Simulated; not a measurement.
# K4Ge2As4Si, r2SCAN with spin-orbit coupling: a self-consistent calculation at fixed positions

Program: an electronic-structure code (development build), plane waves with its own PAW datasets. The cell is a crystal's, with a point defect. It was generated, and needn't be a real material.

## Input

Lengths are in Å, energies in eV and positions fractional. Keys for the starting density, mixing and convergence are left out.

```yaml
crystal:
  lattice:
    - [0.006327, 0.032462, 6.805823]
    - [6.906028, -3.593092, 3.391912]
    - [6.898826, 3.591436, -3.37907]
  atoms:
    - { symbol: K, position: [0.319341, 0.032686, 0.672502] }
    - { symbol: K, position: [0.686141, 0.951011, 0.298751] }
    - { symbol: K, position: [0.152604, 0.686811, 0.034222] }
    - { symbol: K, position: [0.844758, 0.282107, 0.992669] }
    - { symbol: Ge, position: [0.199052, 0.540537, 0.497949] }
    - { symbol: Ge, position: [0.739796, 0.487819, 0.494956] }
    - { symbol: As, position: [0.313694, 0.787754, 0.417504] }
    - { symbol: As, position: [0.679329, 0.24757, 0.527653] }
    - { symbol: As, position: [0.09161, 0.472167, 0.761827] }
    - { symbol: As, position: [0.850896, 0.522974, 0.232812] }
    - { symbol: Si, position: [0.27756, 0.707995, 0.699758] }
kpoints:
  mp_grid: { grid: [4, 3, 3], shift: [0.5, 0.5, 0.0] }
magnetization:
  noncollinear: true
  spin_orbit: true
scf:
  occupations: { method: fermi_dirac }
hamiltonian:
  pseudopotentials: { kind: paw_fr }
  xc: r2scan
basis:
  ecutwfc: 500
```

## Result

- Free energy: -34854.6200 eV per cell, -3168.6018 eV per atom (its zero depends on the PAW datasets)
- Energy extrapolated to zero smearing: -34854.5697 eV per cell
- Valence electrons: 128
- k-points at the start of the run: 18
- Spin: spinor wavefunctions, with every site's spin moment under 0.01 μB

Electrons near each atom are the smooth valence density's integral over a sphere (radii in Å: K 1.40, Ge 1.40, As 1.40, Si 1.40). The spheres may overlap, only waves up to 11 Å⁻¹ are summed, and the values aren't ionic charges.

| Atom | Electrons |
|---|---|
| K 1 | 7.85 |
| K 2 | 7.86 |
| K 3 | 7.83 |
| K 4 | 7.85 |
| Ge 5 | 12.89 |
| Ge 6 | 13.18 |
| As 7 | 14.14 |
| As 8 | 14.11 |
| As 9 | 14.04 |
| As 10 | 13.95 |
| Si 11 | 3.18 |

Long-wave Fourier components of the smooth valence density, as its integral over the cell times exp(-iG·r), in electrons:

| h k l | d, Å | Re | Im |
|---|---|---|---|
| 0 1 1 | 6.902 | 25.6 | -3.12 |
| 0 1 0 | 6.396 | -39.0 | 4.65 |
| 0 0 1 | 6.395 | -40.0 | -3.76 |
| 1 1 0 | 6.109 | 4.91 | -5.36 |
| 1 0 -1 | 6.100 | -4.22 | -2.70 |
| 1 0 0 | 4.975 | 12.7 | 1.41 |
| 1 1 -1 | 4.928 | -4.19 | 5.39 |
| 1 1 1 | 4.038 | -19.0 | -1.72 |
| 1 -1 -1 | 4.034 | 22.1 | 6.76 |
| 1 2 0 | 4.013 | 9.24 | 0.07 |
| 1 0 -2 | 4.008 | -14.6 | 5.07 |
| 0 2 1 | 3.880 | -10.4 | -0.49 |
| 0 1 2 | 3.880 | -19.5 | -4.42 |
| 1 2 1 | 3.815 | 6.66 | 2.52 |

This state isn't known to be the ground state.
